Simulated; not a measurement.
# In2Bi4S7Br2, a composed functional: a self-consistent calculation at fixed positions

Program: an electronic-structure code (development build), plane waves with its own PAW datasets. The cell is a crystal's, with a point defect. It was generated, and needn't be a real material.

## Input

Lengths are in Å, energies in eV and positions fractional. Keys for the starting density, mixing and convergence are left out.

```yaml
crystal:
  lattice:
    - [0.06728, 3.981103, 0.026722]
    - [10.186855, -1.820209, -0.005524]
    - [-4.659118, 1.843986, -9.785075]
  atoms:
    - { symbol: In, position: [0.86283, 0.124893, 0.448899] }
    - { symbol: In, position: [0.1596, 0.893771, 0.561593] }
    - { symbol: Bi, position: [0.200105, 0.307383, 0.905119] }
    - { symbol: Bi, position: [0.788249, 0.690153, 0.096025] }
    - { symbol: Bi, position: [0.529065, 0.339793, 0.246917] }
    - { symbol: Bi, position: [0.452088, 0.655452, 0.761166] }
    - { symbol: S, position: [0.325922, 0.926779, 0.353058] }
    - { symbol: S, position: [0.754852, 0.089006, 0.653871] }
    - { symbol: S, position: [0.60143, 0.141966, 0.985731] }
    - { symbol: S, position: [0.449071, 0.82389, 0.014285] }
    - { symbol: S, position: [0.163305, 0.499871, 0.148621] }
    - { symbol: S, position: [0.833957, 0.500764, 0.857509] }
    - { symbol: S, position: [0.06257, 0.873824, 0.781133] }
    - { symbol: Br, position: [0.384406, 0.311265, 0.528616] }
    - { symbol: Br, position: [0.570562, 0.650803, 0.457573] }
kpoints:
  mp_grid: { grid: [5, 2, 2], shift: [0.5, 0.5, 0.5] }
magnetization:
  spin_polarized: false
scf:
  occupations: { method: fermi_dirac }
  lower_state_search: "off"
hamiltonian:
  pseudopotentials: { kind: paw }
  xc: { exchange: r2scan, correlation: pbesol }
basis:
  ecutwfc: 500
```

## Result

- Free energy: -72909.3888 eV per cell, -4860.6259 eV per atom (its zero depends on the PAW datasets)
- Energy extrapolated to zero smearing: -72909.3553 eV per cell
- Valence electrons: 142
- k-points at the start of the run: 10
- Spin: not polarised

Electrons near each atom are the smooth valence density's integral over a sphere (radii in Å: In 1.40, Bi 1.40, S 1.32, Br 1.40). The spheres may overlap, only waves up to 11 Å⁻¹ are summed, and the values aren't ionic charges.

| Atom | Electrons |
|---|---|
| In 1 | 11.42 |
| In 2 | 11.38 |
| Bi 3 | 12.58 |
| Bi 4 | 12.67 |
| Bi 5 | 12.58 |
| Bi 6 | 12.59 |
| S 7 | 5.36 |
| S 8 | 5.43 |
| S 9 | 5.15 |
| S 10 | 5.34 |
| S 11 | 5.33 |
| S 12 | 5.39 |
| S 13 | 5.22 |
| Br 14 | 6.21 |
| Br 15 | 6.14 |

Long-wave Fourier components of the smooth valence density, as its integral over the cell times exp(-iG·r), in electrons:

| h k l | d, Å | Re | Im |
|---|---|---|---|
| 0 0 1 | 9.794 | 1.34 | 5.53 |
| 0 1 0 | 9.212 | -4.54 | 2.02 |
| 0 1 -1 | 8.899 | -15.0 | -1.26 |
| 0 1 1 | 5.609 | -31.6 | 8.05 |
| 0 1 -2 | 5.398 | -0.61 | -3.19 |
| 0 2 -1 | 5.104 | -18.3 | 0.51 |
| 0 0 2 | 4.897 | 9.71 | 2.74 |
| 0 2 0 | 4.606 | -18.1 | 0.96 |
| 0 2 -2 | 4.450 | -3.84 | -5.39 |
| 1 0 0 | 3.913 | -10.6 | -2.64 |
| 1 -1 1 | 3.854 | -11.4 | 1.65 |
| 1 0 1 | 3.759 | 9.04 | 7.74 |
| 1 -1 0 | 3.742 | 14.1 | 0.25 |
| 0 1 2 | 3.710 | 32.2 | -4.30 |

This state isn't known to be the ground state.
